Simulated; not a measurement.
# O4N4Hg4, a composed functional: a self-consistent calculation at fixed positions

Program: an electronic-structure code (development build), plane waves with its own PAW datasets. The cell is a known structure type with other elements put in, then strained and with its atoms displaced. It was generated, and needn't be a real material.

## Input

Lengths are in Å, energies in eV and positions fractional. Keys for the starting density, mixing and convergence are left out.

```yaml
crystal:
  lattice:
    - [5.541147, -0.110624, 0.018568]
    - [-0.112026, 5.551718, 0.038224]
    - [-1.009175, 0.059341, 5.637945]
  atoms:
    - { symbol: O, position: [0.062115, 0.296506, 0.392708] }
    - { symbol: O, position: [0.909324, 0.807983, 0.165006] }
    - { symbol: O, position: [0.885803, 0.666165, 0.626045] }
    - { symbol: O, position: [0.998822, 0.133794, 0.860515] }
    - { symbol: "N", position: [0.451088, 0.701474, 0.519274] }
    - { symbol: "N", position: [0.553785, 0.281105, 0.029104] }
    - { symbol: "N", position: [0.559925, 0.272412, 0.538795] }
    - { symbol: "N", position: [0.429652, 0.748593, 0.985605] }
    - { symbol: Hg, position: [0.30236, 0.033779, 0.211448] }
    - { symbol: Hg, position: [0.72933, 0.509265, 0.315312] }
    - { symbol: Hg, position: [0.72739, 0.994762, 0.832723] }
    - { symbol: Hg, position: [0.296348, 0.478543, 0.774226] }
kpoints:
  mp_grid: { grid: [4, 3, 3], shift: [0.5, 0.5, 0.0] }
magnetization:
  spin_polarized: false
scf:
  occupations: { method: methfessel_paxton, width: 0.0297 }
  lower_state_search: "off"
hamiltonian:
  pseudopotentials: { kind: paw }
  xc: { exchange: rpw86, correlation: pbe }
basis:
  ecutwfc: 420
```

## Result

- Free energy: -59393.7508 eV per cell, -4949.4792 eV per atom (its zero depends on the PAW datasets)
- Energy extrapolated to zero smearing: -59393.7512 eV per cell
- Valence electrons: 124
- k-points at the start of the run: 18
- Spin: not polarised

Electrons near each atom are the smooth valence density's integral over a sphere (radii in Å: O 0.95, N 1.02, Hg 1.40). The spheres may overlap, only waves up to 11 Å⁻¹ are summed, and the values aren't ionic charges.

| Atom | Electrons |
|---|---|
| O 1 | 5.38 |
| O 2 | 5.44 |
| O 3 | 5.42 |
| O 4 | 5.86 |
| N 5 | 4.36 |
| N 6 | 4.59 |
| N 7 | 4.43 |
| N 8 | 4.57 |
| Hg 9 | 18.43 |
| Hg 10 | 18.80 |
| Hg 11 | 19.34 |
| Hg 12 | 18.70 |

Long-wave Fourier components of the smooth valence density, as its integral over the cell times exp(-iG·r), in electrons:

| h k l | d, Å | Re | Im |
|---|---|---|---|
| 0 0 1 | 5.641 | 6.60 | 0.56 |
| 0 1 0 | 5.548 | -1.72 | -3.88 |
| 1 0 0 | 5.455 | -11.8 | 5.60 |
| 1 0 -1 | 4.310 | -3.19 | -3.73 |
| 0 1 1 | 3.983 | 20.9 | -2.53 |
| 1 -1 0 | 3.964 | 11.3 | -0.44 |
| 0 1 -1 | 3.928 | 21.6 | 2.04 |
| 1 1 0 | 3.820 | -4.48 | 0.66 |
| 1 0 1 | 3.622 | -2.83 | -4.43 |
| 1 -1 -1 | 3.472 | 49.5 | 7.93 |
| 1 1 -1 | 3.340 | 47.6 | 4.33 |
| 1 -1 1 | 3.055 | -44.5 | 12.3 |
| 1 1 1 | 3.011 | -37.3 | 19.4 |
| 0 0 2 | 2.820 | -25.7 | 14.3 |

This state isn't known to be the ground state.
